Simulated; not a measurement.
# O8Ag6Rb2, a composed functional: a self-consistent calculation at fixed positions

Program: an electronic-structure code (development build), plane waves with its own PAW datasets. The cell is disordered. It was generated, and needn't be a real material.

## Input

Lengths are in Å, energies in eV and positions fractional. Keys for the starting density, mixing and convergence are left out.

```yaml
crystal:
  lattice:
    - [5.72215, -0.390316, 0.474267]
    - [1.283469, 8.217598, -0.395155]
    - [-0.726411, 1.15097, 6.538217]
  atoms:
    - { symbol: O, position: [0.177149, 0.974476, 0.570245] }
    - { symbol: O, position: [0.523085, 0.339393, 0.482012] }
    - { symbol: O, position: [0.007582, 0.128902, 0.348328] }
    - { symbol: O, position: [0.316438, 0.800778, 0.796872] }
    - { symbol: O, position: [0.809985, 0.12566, 0.113789] }
    - { symbol: O, position: [0.185651, 0.292995, 0.967018] }
    - { symbol: O, position: [0.06884, 0.906373, 0.144905] }
    - { symbol: O, position: [0.736254, 0.361961, 0.222292] }
    - { symbol: Ag, position: [0.983921, 0.651479, 0.983932] }
    - { symbol: Ag, position: [0.429812, 0.507551, 0.860816] }
    - { symbol: Ag, position: [0.412429, 0.103247, 0.215365] }
    - { symbol: Ag, position: [0.870307, 0.394801, 0.693198] }
    - { symbol: Ag, position: [0.048378, 0.705935, 0.554881] }
    - { symbol: Ag, position: [0.139752, 0.398596, 0.313846] }
    - { symbol: Rb, position: [0.695258, 0.009005, 0.725735] }
    - { symbol: Rb, position: [0.533755, 0.68888, 0.290711] }
kpoints:
  mp_grid: { grid: [3, 3, 3], shift: [0.0, 0.5, 0.0] }
magnetization:
  spin_polarized: false
scf:
  occupations: { method: gaussian, width: 0.0469 }
  lower_state_search: "off"
hamiltonian:
  pseudopotentials: { kind: paw }
  xc: { exchange: rpbe, correlation: pbe }
basis:
  ecutwfc: 420
```

## Result

- Free energy: -56666.4239 eV per cell, -3541.6515 eV per atom (its zero depends on the PAW datasets)
- Energy extrapolated to zero smearing: -56666.4169 eV per cell
- Valence electrons: 180
- k-points at the start of the run: 14
- Spin: not polarised

Electrons near each atom are the smooth valence density's integral over a sphere (radii in Å: O 0.95, Ag 1.40, Rb 1.40). The spheres may overlap, only waves up to 11 Å⁻¹ are summed, and the values aren't ionic charges.

| Atom | Electrons |
|---|---|
| O 1 | 5.27 |
| O 2 | 5.30 |
| O 3 | 5.23 |
| O 4 | 5.32 |
| O 5 | 5.19 |
| O 6 | 5.33 |
| O 7 | 5.25 |
| O 8 | 5.22 |
| Ag 9 | 17.83 |
| Ag 10 | 17.81 |
| Ag 11 | 17.74 |
| Ag 12 | 17.80 |
| Ag 13 | 17.86 |
| Ag 14 | 17.83 |
| Rb 15 | 7.46 |
| Rb 16 | 7.48 |

Long-wave Fourier components of the smooth valence density, as its integral over the cell times exp(-iG·r), in electrons:

| h k l | d, Å | Re | Im |
|---|---|---|---|
| 0 1 0 | 8.247 | -30.3 | -6.59 |
| 0 0 1 | 6.632 | 1.96 | -5.44 |
| 1 0 0 | 5.729 | 25.4 | -18.5 |
| 0 1 1 | 5.472 | -26.1 | -17.2 |
| 0 1 -1 | 4.910 | 18.5 | 23.4 |
| 1 1 0 | 4.910 | -5.63 | 14.6 |
| 1 -1 0 | 4.524 | -20.1 | -16.1 |
| 1 0 -1 | 4.443 | 2.86 | -4.28 |
| 1 0 1 | 4.235 | -23.0 | 4.29 |
| 0 2 0 | 4.124 | 6.19 | -2.02 |
| 1 1 1 | 3.993 | -3.72 | 30.5 |
| 1 -1 -1 | 3.922 | 8.04 | 13.9 |
| 1 1 -1 | 3.901 | -1.99 | -15.9 |
| 0 2 1 | 3.690 | -6.21 | -11.1 |

This state isn't known to be the ground state.
